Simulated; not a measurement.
# OH2, BLYP: a self-consistent calculation at fixed positions

Program: an electronic-structure code (development build), plane waves with its own PAW datasets. The system is an isolated atom, molecule or cluster in a periodic box.

## Input

Lengths are in Å, energies in eV and positions fractional. Keys for the starting density, mixing and convergence are left out.

```yaml
crystal:
  lattice:
    - [8.173085, 0.0, 0.0]
    - [0.0, 8.329191, 0.0]
    - [0.0, 0.0, 8.051804]
  atoms:
    - { symbol: O, position: [0.537411998, 0.495252177, 0.451826609] }
    - { symbol: H, position: [0.445121966, 0.436779454, 0.477754804] }
    - { symbol: H, position: [0.554878034, 0.563220546, 0.548173391] }
kpoints:
  mp_grid: { grid: [1, 1, 1], shift: [0.0, 0.0, 0.0] }
magnetization:
  spin_polarized: false
scf:
  occupations: { method: fermi_dirac }
  lower_state_search: "off"
hamiltonian:
  pseudopotentials: { kind: paw }
  xc: blyp
basis:
  ecutwfc: 420
```

## Result

- Free energy: -601.0732 eV per cell, -200.3577 eV per atom (its zero depends on the PAW datasets)
- Energy extrapolated to zero smearing: -601.0732 eV per cell
- Valence electrons: 8
- k-points at the start of the run: 1
- Spin: not polarised

Electrons near each atom are the smooth valence density's integral over a sphere (radii in Å: O 0.95, H 0.66). The spheres may overlap, only waves up to 11 Å⁻¹ are summed, and the values aren't ionic charges.

| Atom | Electrons |
|---|---|
| O 1 | 5.99 |
| H 2 | 1.18 |
| H 3 | 1.04 |

Long-wave Fourier components of the smooth valence density, as its integral over the cell times exp(-iG·r), in electrons:

| h k l | d, Å | Re | Im |
|---|---|---|---|
| 0 1 0 | 8.329 | -7.49 | -0.19 |
| 1 0 0 | 8.173 | -7.33 | 1.47 |
| 0 0 1 | 8.052 | -7.24 | -1.77 |
| 1 1 0 | 5.834 | 6.82 | -1.23 |
| 1 -1 0 | 5.834 | 6.94 | -1.55 |
| 0 1 1 | 5.789 | 6.68 | 1.87 |
| 0 1 -1 | 5.789 | 6.92 | -1.50 |
| 1 0 1 | 5.736 | 6.98 | 0.31 |
| 1 0 -1 | 5.736 | 6.33 | -2.95 |
| 1 1 1 | 4.724 | -6.40 | -0.49 |
| 1 1 -1 | 4.724 | -5.98 | 2.67 |
| 1 -1 1 | 4.724 | -6.73 | -0.12 |
| 1 -1 -1 | 4.724 | -5.89 | 2.94 |
| 0 2 0 | 4.165 | 6.21 | 0.32 |

This state isn't known to be the ground state.
